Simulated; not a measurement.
# Mn2Cl6Rb2, r2SCAN +U: a self-consistent calculation at fixed positions

Program: an electronic-structure code (development build), plane waves with its own PAW datasets. The cell is a known structure type with other elements put in, at an estimated volume. It was generated, and needn't be a real material.

## Input

Lengths are in Å, energies in eV and positions fractional. Keys for the starting density, mixing and convergence are left out.

```yaml
crystal:
  lattice:
    - [5.03744038, 0.0, 0.0]
    - [0.0, 5.03744038, 0.0]
    - [0.0, 0.0, 10.07488076]
  atoms:
    - { symbol: Mn, position: [0.0, 0.0, 0.0], spin: 5.0 }
    - { symbol: Mn, position: [0.0, 0.0, 0.5], spin: -5.0 }
    - { symbol: Cl, position: [0.5, 0.0, 0.0] }
    - { symbol: Cl, position: [0.5, 0.0, 0.5] }
    - { symbol: Cl, position: [0.0, 0.5, 0.0] }
    - { symbol: Cl, position: [0.0, 0.5, 0.5] }
    - { symbol: Cl, position: [0.0, 0.0, 0.25] }
    - { symbol: Cl, position: [0.0, 0.0, 0.75] }
    - { symbol: Rb, position: [0.5, 0.5, 0.25] }
    - { symbol: Rb, position: [0.5, 0.5, 0.75] }
kpoints:
  mp_grid: { grid: [4, 4, 2], shift: [0.0, 0.0, 0.0] }
magnetization:
  spin_polarized: true
scf:
  occupations: { method: gaussian, width: 0.0189 }
hamiltonian:
  pseudopotentials: { kind: paw }
  xc: r2scan
  hubbard:
    projectors: all-electron-ortho-atomic
    sites: [{ species: Mn, l: d, u_eff: 5.13 }]
basis:
  ecutwfc: 500
```

## Result

- Free energy: -20882.9366 eV per cell, -2088.2937 eV per atom (its zero depends on the PAW datasets)
- Energy extrapolated to zero smearing: -20882.9366 eV per cell
- Valence electrons: 90
- k-points at the start of the run: 12
- Spin: collinear
- Total spin moment of the cell: about 0.0 μB

Electrons near each atom are the smooth valence density's integral over a sphere (radii in Å: Mn 1.40, Cl 1.28, Rb 1.40). The spheres may overlap, only waves up to 11 Å⁻¹ are summed, and the values aren't ionic charges. The spin moments are the program's own, from other spheres that don't overlap.

| Atom | Electrons | Spin moment, μB |
|---|---|---|
| Mn 1 | 13.81 | 4.55 |
| Mn 2 | 13.81 | -4.55 |
| Cl 3 | 6.30 | 0.03 |
| Cl 4 | 6.30 | -0.03 |
| Cl 5 | 6.30 | 0.03 |
| Cl 6 | 6.30 | -0.03 |
| Cl 7 | 6.30 | 0.00 |
| Cl 8 | 6.30 | 0.00 |
| Rb 9 | 7.44 | 0.00 |
| Rb 10 | 7.44 | 0.00 |

Long-wave Fourier components of the smooth valence density, as the integral over the cell of the density times exp(-iG·r), in electrons:

| h k l | d, Å | Re | Im |
|---|---|---|---|
| 0 0 2 | 5.037 | 23.4 | 0.00 |
| 0 1 0 | 5.037 | 23.4 | 0.00 |
| 1 0 0 | 5.037 | 23.4 | 0.00 |
| 0 1 2 | 3.562 | 23.6 | 0.00 |
| 0 1 -2 | 3.562 | 23.6 | 0.00 |
| 1 0 2 | 3.562 | 23.6 | 0.00 |
| 1 0 -2 | 3.562 | 23.6 | 0.00 |
| 1 1 0 | 3.562 | 23.6 | 0.00 |
| 1 -1 0 | 3.562 | 23.6 | 0.00 |
| 1 1 2 | 2.908 | -8.14 | 0.00 |
| 1 1 -2 | 2.908 | -8.14 | 0.00 |
| 1 -1 2 | 2.908 | -8.14 | 0.00 |
| 1 -1 -2 | 2.908 | -8.14 | 0.00 |
| 0 0 4 | 2.519 | 40.4 | 0.00 |

This state isn't known to be the ground state.
